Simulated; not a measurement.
# O3PbTi, PBE: a self-consistent calculation at fixed positions

Program: an electronic-structure code (development build), plane waves with its own PAW datasets. The cell is strained, with displaced atoms. It was generated, and needn't be a real material.

## Input

Lengths are in Å, energies in eV and positions fractional. Keys for the starting density, mixing and convergence are left out.

```yaml
crystal:
  lattice:
    - [3.86970015, 0.02282545, 0.02865945]
    - [0.02282545, 3.85190012, 0.03832184]
    - [0.03035454, 0.04058843, 4.21686872]
  atoms:
    - { symbol: O, position: [0.47212391, 0.98282642, 0.59961805] }
    - { symbol: O, position: [0.99994539, 0.51817129, 0.6268619] }
    - { symbol: O, position: [0.50572408, 0.51505269, 0.15847755] }
    - { symbol: Pb, position: [0.99224524, 0.9676653, 0.02814236] }
    - { symbol: Ti, position: [0.50641273, 0.50765787, 0.50601789] }
kpoints:
  mp_grid: { grid: [5, 5, 4], shift: [0.0, 0.5, 0.0] }
magnetization:
  spin_polarized: false
scf:
  occupations: { method: fermi_dirac, width: 0.0373 }
  lower_state_search: "off"
hamiltonian:
  pseudopotentials: { kind: paw }
  xc: pbe
basis:
  ecutwfc: 420
```

## Result

- Free energy: -16110.3471 eV per cell, -3222.0694 eV per atom (its zero depends on the PAW datasets)
- Energy extrapolated to zero smearing: -16110.3471 eV per cell
- Valence electrons: 44
- k-points at the start of the run: 51
- Spin: not polarised

Electrons near each atom are the smooth valence density's integral over a sphere (radii in Å: O 0.95, Pb 1.40, Ti 1.40). The spheres may overlap, only waves up to 11 Å⁻¹ are summed, and the values aren't ionic charges.

| Atom | Electrons |
|---|---|
| O 1 | 5.71 |
| O 2 | 5.70 |
| O 3 | 6.09 |
| Pb 4 | 11.82 |
| Ti 5 | 13.48 |

Long-wave Fourier components of the smooth valence density, as the integral over the cell of the density times exp(-iG·r), in electrons:

| h k l | d, Å | Re | Im |
|---|---|---|---|
| 0 0 1 | 4.216 | -4.53 | 1.11 |
| 1 0 0 | 3.869 | -4.30 | 0.09 |
| 0 1 0 | 3.851 | -4.52 | 3.87 |
| 1 0 1 | 2.871 | 12.7 | 3.51 |
| 0 1 1 | 2.871 | 10.9 | 2.11 |
| 1 0 -1 | 2.830 | 11.3 | -1.97 |
| 0 1 -1 | 2.816 | 10.8 | -1.04 |
| 1 1 0 | 2.745 | 9.20 | -0.20 |
| 1 -1 0 | 2.714 | 9.13 | -1.47 |
| 1 1 1 | 2.326 | 6.99 | -6.36 |
| 1 -1 -1 | 2.286 | 6.38 | 8.19 |
| 1 -1 1 | 2.278 | 7.27 | -8.66 |
| 1 1 -1 | 2.276 | 6.44 | 10.4 |
| 0 0 2 | 2.108 | 9.06 | -11.4 |

This state isn't known to be the ground state.
